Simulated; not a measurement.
# Li3, PBE: a self-consistent calculation at fixed positions

Program: an electronic-structure code (development build), plane waves with its own PAW datasets. The cell is a crystal's, with a point defect. It was generated, and needn't be a real material.

## Input

Lengths are in Å, energies in eV and positions fractional. Keys for the starting density, mixing and convergence are left out.

```yaml
crystal:
  lattice:
    - [1.73601, 3.038422, 0.00704]
    - [-1.797976, 3.074198, -0.03849]
    - [0.048198, -0.019222, 3.730976]
  atoms:
    - { symbol: Li, position: [0.004741, 0.001442, 0.506928] }
    - { symbol: Li, position: [0.333962, 0.336241, 0.004293] }
    - { symbol: Li, position: [0.67218, 0.664923, 0.011427] }
kpoints:
  mp_grid: { grid: [6, 6, 5], shift: [0.5, 0.0, 0.5] }
magnetization:
  spin_polarized: false
scf:
  occupations: { method: fermi_dirac }
  lower_state_search: "off"
hamiltonian:
  pseudopotentials: { kind: paw }
  xc: pbe
basis:
  ecutwfc: 420
```

## Result

- Free energy: -612.7036 eV per cell, -204.2345 eV per atom (its zero depends on the PAW datasets)
- Energy extrapolated to zero smearing: -612.6825 eV per cell
- Valence electrons: 9
- k-points at the start of the run: 90
- Spin: not polarised

Electrons near each atom are the smooth valence density's integral over a sphere (radii in Å: Li 1.40). The spheres may overlap, only waves up to 11 Å⁻¹ are summed, and the values aren't ionic charges.

| Atom | Electrons |
|---|---|
| Li 1 | 2.74 |
| Li 2 | 2.86 |
| Li 3 | 2.86 |

Long-wave Fourier components of the smooth valence density, as its integral over the cell times exp(-iG·r), in electrons:

| h k l | d, Å | Re | Im |
|---|---|---|---|
| 0 0 1 | 3.730 | 2.05 | -0.11 |
| 0 1 0 | 3.085 | 0.04 | -0.01 |
| 1 1 0 | 3.056 | 0.09 | -0.03 |
| 1 0 0 | 3.032 | 0.14 | -0.02 |
| 0 1 -1 | 2.410 | -3.27 | -0.13 |
| 1 1 -1 | 2.375 | -3.10 | -0.05 |
| 1 0 1 | 2.373 | -3.04 | 0.22 |
| 1 1 1 | 2.352 | -3.20 | 0.25 |
| 0 1 1 | 2.346 | -3.12 | 0.17 |
| 1 0 -1 | 2.333 | -3.16 | -0.07 |
| 0 0 2 | 1.865 | 4.29 | -0.41 |
| 1 2 0 | 1.780 | 4.19 | -0.14 |
| 1 -1 0 | 1.766 | 4.18 | -0.07 |
| 2 1 0 | 1.750 | 4.15 | -0.21 |

This state isn't known to be the ground state.
